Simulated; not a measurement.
# Au2Tl2Cl8, PBE: a self-consistent calculation at fixed positions

Program: an electronic-structure code (development build), plane waves with its own PAW datasets. The cell is strained, with displaced atoms. It was generated, and needn't be a real material.

## Input

Lengths are in Å, energies in eV and positions fractional. Keys for the starting density, mixing and convergence are left out.

```yaml
crystal:
  lattice:
    - [0.130708, 5.807466, 0.055525]
    - [6.011233, -2.765755, -0.08233]
    - [2.087798, -0.044735, -8.875107]
  atoms:
    - { symbol: Au, position: [0.004853, 0.516163, 0.494705] }
    - { symbol: Au, position: [0.493173, 0.486737, 0.012844] }
    - { symbol: Tl, position: [0.240537, 0.989733, 0.738939] }
    - { symbol: Tl, position: [0.76248, 0.998353, 0.254267] }
    - { symbol: Cl, position: [0.822443, 0.122543, 0.582926] }
    - { symbol: Cl, position: [0.648963, 0.876699, 0.918927] }
    - { symbol: Cl, position: [0.184909, 0.877363, 0.419191] }
    - { symbol: Cl, position: [0.309401, 0.125817, 0.063424] }
    - { symbol: Cl, position: [0.728791, 0.540661, 0.633381] }
    - { symbol: Cl, position: [0.182838, 0.460588, 0.861219] }
    - { symbol: Cl, position: [0.269688, 0.451814, 0.350799] }
    - { symbol: Cl, position: [0.809747, 0.527532, 0.140565] }
kpoints:
  mp_grid: { grid: [4, 3, 2], shift: [0.0, 0.0, 0.5] }
magnetization:
  spin_polarized: false
scf:
  occupations: { method: fermi_dirac }
  lower_state_search: "off"
hamiltonian:
  pseudopotentials: { kind: paw }
  xc: pbe
basis:
  ecutwfc: 420
```

## Result

- Free energy: -57828.3314 eV per cell, -4819.0276 eV per atom (its zero depends on the PAW datasets)
- Energy extrapolated to zero smearing: -57828.3313 eV per cell
- Valence electrons: 120
- k-points at the start of the run: 12
- Spin: not polarised

Electrons near each atom are the smooth valence density's integral over a sphere (radii in Å: Au 1.40, Tl 1.40, Cl 1.28). The spheres may overlap, only waves up to 11 Å⁻¹ are summed, and the values aren't ionic charges.

| Atom | Electrons |
|---|---|
| Au 1 | 18.34 |
| Au 2 | 18.37 |
| Tl 3 | 11.12 |
| Tl 4 | 11.11 |
| Cl 5 | 6.22 |
| Cl 6 | 6.23 |
| Cl 7 | 6.38 |
| Cl 8 | 6.39 |
| Cl 9 | 6.38 |
| Cl 10 | 6.28 |
| Cl 11 | 6.27 |
| Cl 12 | 6.39 |

Long-wave Fourier components of the smooth valence density, as its integral over the cell times exp(-iG·r), in electrons:

| h k l | d, Å | Re | Im |
|---|---|---|---|
| 0 0 1 | 8.855 | -0.71 | -1.76 |
| 0 1 0 | 5.897 | -17.4 | 0.33 |
| 0 1 1 | 5.557 | -1.90 | -0.83 |
| 1 0 0 | 5.310 | 3.67 | -1.88 |
| 1 -1 0 | 5.109 | 2.54 | -1.27 |
| 1 0 1 | 4.743 | -25.4 | -0.78 |
| 1 -1 -1 | 4.677 | 22.5 | 3.60 |
| 0 1 -1 | 4.444 | -0.20 | -5.69 |
| 0 0 2 | 4.427 | 18.4 | -1.73 |
| 1 0 -1 | 4.386 | -43.7 | -0.90 |
| 1 -1 1 | 4.210 | 39.3 | -0.65 |
| 0 1 2 | 4.032 | -41.0 | 0.70 |
| 1 -1 -2 | 3.566 | 15.9 | 0.89 |
| 1 0 2 | 3.559 | 13.4 | 0.65 |

This state isn't known to be the ground state.
